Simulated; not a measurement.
# Sb2Au2Ce2, r2SCAN: a self-consistent calculation at fixed positions

Program: an electronic-structure code (development build), plane waves with its own PAW datasets. The cell is a slab in vacuum. It was generated, and needn't be a real material.

## Input

Lengths are in Å, energies in eV and positions fractional. Keys for the starting density, mixing and convergence are left out.

```yaml
crystal:
  lattice:
    - [4.751542, 0.0, 0.0]
    - [0.006538, -8.467351, 0.0]
    - [0.0, 0.0, 17.023947]
  atoms:
    - { symbol: Sb, position: [0.740069, 0.220573, 0.198647] }
    - { symbol: Sb, position: [0.756167, 0.689692, 0.043487] }
    - { symbol: Au, position: [0.720501, 0.743584, 0.207539] }
    - { symbol: Au, position: [0.721158, 0.258699, 0.040962] }
    - { symbol: Ce, position: [0.242094, 0.004062, 0.115547], spin: 1.0 }
    - { symbol: Ce, position: [0.24721, 0.518061, 0.114632], spin: -1.0 }
kpoints:
  mp_grid: { grid: [4, 2, 1], shift: [0.0, 0.5, 0.0] }
magnetization:
  spin_polarized: true
scf:
  occupations: { method: gaussian, width: 0.0414 }
hamiltonian:
  pseudopotentials: { kind: paw }
  xc: r2scan
basis:
  ecutwfc: 500
```

## Result

- Free energy: -52504.9292 eV per cell, -8750.8215 eV per atom (its zero depends on the PAW datasets)
- Energy extrapolated to zero smearing: -52504.9292 eV per cell
- Valence electrons: 92
- k-points at the start of the run: 4
- Spin: collinear
- Total spin moment of the cell: about 0.0 μB

Electrons near each atom are the smooth valence density's integral over a sphere (radii in Å: Sb 1.40, Au 1.40, Ce 1.40). The spheres may overlap, only waves up to 11 Å⁻¹ are summed, and the values aren't ionic charges. The spin moments are the program's own, from other spheres that don't overlap.

| Atom | Electrons | Spin moment, μB |
|---|---|---|
| Sb 1 | 13.07 | 0.02 |
| Sb 2 | 13.15 | -0.05 |
| Au 3 | 17.73 | -0.04 |
| Au 4 | 17.77 | 0.03 |
| Ce 5 | 9.17 | 1.16 |
| Ce 6 | 9.25 | -1.08 |

Long-wave Fourier components of the smooth valence density, as the integral over the cell of the density times exp(-iG·r), in electrons:

| h k l | d, Å | Re | Im |
|---|---|---|---|
| 0 0 1 | 17.024 | 59.1 | -56.0 |
| 0 0 2 | 8.512 | 3.48 | -53.9 |
| 0 1 0 | 8.467 | -4.27 | 0.20 |
| 0 1 1 | 7.581 | -1.52 | -3.83 |
| 0 1 -1 | 7.581 | -8.93 | -3.50 |
| 0 1 2 | 6.003 | -6.72 | -6.52 |
| 0 1 -2 | 6.003 | -6.00 | -10.1 |
| 0 0 3 | 5.675 | -11.8 | -16.6 |
| 1 0 0 | 4.752 | -5.50 | 38.9 |
| 0 1 3 | 4.714 | -11.4 | -0.63 |
| 0 1 -3 | 4.714 | 1.16 | -10.1 |
| 1 0 1 | 4.577 | 19.8 | 26.0 |
| 1 0 -1 | 4.577 | -25.6 | 18.6 |
| 0 0 4 | 4.256 | 9.12 | -2.40 |

This state isn't known to be the ground state. An open f shell has many self-consistent states, and a run often ends in a higher one.
